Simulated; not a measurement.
# BiCsBr3, PBE: a self-consistent calculation at fixed positions

Program: an electronic-structure code (development build), plane waves with its own PAW datasets. The cell is a crystal's, with a point defect. It was generated, and needn't be a real material.

## Input

Lengths are in Å, energies in eV and positions fractional. Keys for the starting density, mixing and convergence are left out.

```yaml
crystal:
  lattice:
    - [5.741591, 0.066171, 0.012129]
    - [0.066171, 5.524095, -0.047433]
    - [0.012129, -0.047433, 5.491696]
  atoms:
    - { symbol: Bi, position: [0.556772, 0.490993, 0.54535] }
    - { symbol: Cs, position: [0.045961, 0.982086, 0.926941] }
    - { symbol: Br, position: [0.026263, 0.521715, 0.446215] }
    - { symbol: Br, position: [0.498079, 0.0247, 0.536091] }
    - { symbol: Br, position: [0.536277, 0.46541, 0.996195] }
kpoints:
  mp_grid: { grid: [3, 3, 4], shift: [0.5, 0.0, 0.5] }
magnetization:
  spin_polarized: false
scf:
  occupations: { method: fermi_dirac }
  lower_state_search: "off"
hamiltonian:
  pseudopotentials: { kind: paw }
  xc: pbe
basis:
  ecutwfc: 420
```

## Result

- Free energy: -26420.6720 eV per cell, -5284.1344 eV per atom (its zero depends on the PAW datasets)
- Energy extrapolated to zero smearing: -26420.6428 eV per cell
- Valence electrons: 45
- k-points at the start of the run: 18
- Spin: not polarised

Electrons near each atom are the smooth valence density's integral over a sphere (radii in Å: Bi 1.40, Cs 1.40, Br 1.40). The spheres may overlap, only waves up to 11 Å⁻¹ are summed, and the values aren't ionic charges.

| Atom | Electrons |
|---|---|
| Bi 1 | 12.92 |
| Cs 2 | 6.68 |
| Br 3 | 6.10 |
| Br 4 | 6.17 |
| Br 5 | 6.21 |

Long-wave Fourier components of the smooth valence density, as its integral over the cell times exp(-iG·r), in electrons:

| h k l | d, Å | Re | Im |
|---|---|---|---|
| 1 0 0 | 5.740 | -10.7 | 2.67 |
| 0 1 0 | 5.522 | -11.2 | -1.23 |
| 0 0 1 | 5.491 | -11.0 | 5.62 |
| 1 1 0 | 4.027 | 10.2 | -1.95 |
| 1 0 1 | 3.977 | 8.34 | -5.97 |
| 1 0 -1 | 3.959 | 9.58 | 0.29 |
| 1 -1 0 | 3.934 | 8.69 | -8.16 |
| 0 1 -1 | 3.928 | 9.12 | -1.30 |
| 0 1 1 | 3.861 | 9.54 | 1.57 |
| 1 1 -1 | 3.262 | 3.53 | -3.75 |
| 1 1 1 | 3.233 | 5.81 | 4.62 |
| 1 -1 1 | 3.221 | 6.24 | 5.07 |
| 1 -1 -1 | 3.175 | 2.61 | -2.81 |
| 2 0 0 | 2.870 | 15.4 | -8.29 |

This state isn't known to be the ground state.
